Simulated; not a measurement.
# Cl2Tl3NaO6, r2SCAN with spin-orbit coupling: a self-consistent calculation at fixed positions

Program: an electronic-structure code (development build), plane waves with its own PAW datasets. The cell is a known structure type with other elements put in, then strained and with its atoms displaced. It was generated, and needn't be a real material.

## Input

Lengths are in Å, energies in eV and positions fractional. Keys for the starting density, mixing and convergence are left out.

```yaml
crystal:
  lattice:
    - [2.866617, 4.970766, 0.009133]
    - [-2.865215, 4.969957, -0.021682]
    - [0.038853, -0.009135, 7.219099]
  atoms:
    - { symbol: Cl, position: [0.334975, 0.337536, 0.204061] }
    - { symbol: Cl, position: [0.668551, 0.661266, 0.802495] }
    - { symbol: Tl, position: [0.332771, 0.334119, 0.612175] }
    - { symbol: Tl, position: [0.665775, 0.666189, 0.389998] }
    - { symbol: Na, position: [0.002212, 0.997016, 0.499704] }
    - { symbol: O, position: [0.197722, 0.197068, 0.284264] }
    - { symbol: O, position: [0.600058, 0.200036, 0.283556] }
    - { symbol: O, position: [0.188962, 0.607851, 0.281354] }
    - { symbol: O, position: [0.384485, 0.805318, 0.717244] }
    - { symbol: O, position: [0.804661, 0.80172, 0.713172] }
    - { symbol: O, position: [0.805233, 0.387258, 0.704067] }
    - { symbol: Tl, position: [0.99981, 0.004378, 0.002165] }
kpoints:
  mp_grid: { grid: [4, 4, 3], shift: [0.0, 0.5, 0.5] }
magnetization:
  noncollinear: true
  spin_orbit: true
scf:
  occupations: { method: fermi_dirac }
hamiltonian:
  pseudopotentials: { kind: paw_fr }
  xc: r2scan
basis:
  ecutwfc: 500
```

## Result

- Free energy: -41327.2198 eV per cell, -3443.9350 eV per atom (its zero depends on the PAW datasets)
- Energy extrapolated to zero smearing: -41327.1095 eV per cell
- Valence electrons: 98
- k-points at the start of the run: 24
- Spin: spinor wavefunctions, with every site's spin moment under 0.01 μB

Electrons near each atom are the smooth valence density's integral over a sphere (radii in Å: Cl 1.28, Tl 1.40, Na 1.40, O 0.95). The spheres may overlap, only waves up to 11 Å⁻¹ are summed, and the values aren't ionic charges.

| Atom | Electrons |
|---|---|
| Cl 1 | 9.43 |
| Cl 2 | 8.56 |
| Tl 3 | 11.26 |
| Tl 4 | 11.26 |
| Na 5 | 8.28 |
| O 6 | 5.92 |
| O 7 | 6.01 |
| O 8 | 5.99 |
| O 9 | 5.84 |
| O 10 | 5.87 |
| O 11 | 5.87 |
| Tl 12 | 11.22 |

Long-wave Fourier components of the smooth valence density, as its integral over the cell times exp(-iG·r), in electrons:

| h k l | d, Å | Re | Im |
|---|---|---|---|
| 0 0 1 | 7.219 | -18.3 | -0.20 |
| 1 1 0 | 4.970 | 1.66 | -0.01 |
| 1 0 0 | 4.966 | 1.69 | -0.43 |
| 0 1 0 | 4.965 | 1.04 | -0.29 |
| 0 1 -1 | 4.111 | 17.3 | -0.15 |
| 1 0 1 | 4.107 | -2.38 | -0.06 |
| 1 1 -1 | 4.099 | -2.45 | -0.41 |
| 1 1 1 | 4.089 | 17.4 | 0.36 |
| 1 0 -1 | 4.076 | 16.8 | -0.31 |
| 0 1 1 | 4.071 | -2.09 | 0.07 |
| 0 0 2 | 3.609 | -14.5 | -0.88 |
| 0 1 -2 | 2.934 | 25.8 | -0.01 |
| 1 0 2 | 2.931 | 5.86 | 0.18 |
| 1 1 -2 | 2.924 | 5.52 | -0.30 |

This state isn't known to be the ground state.
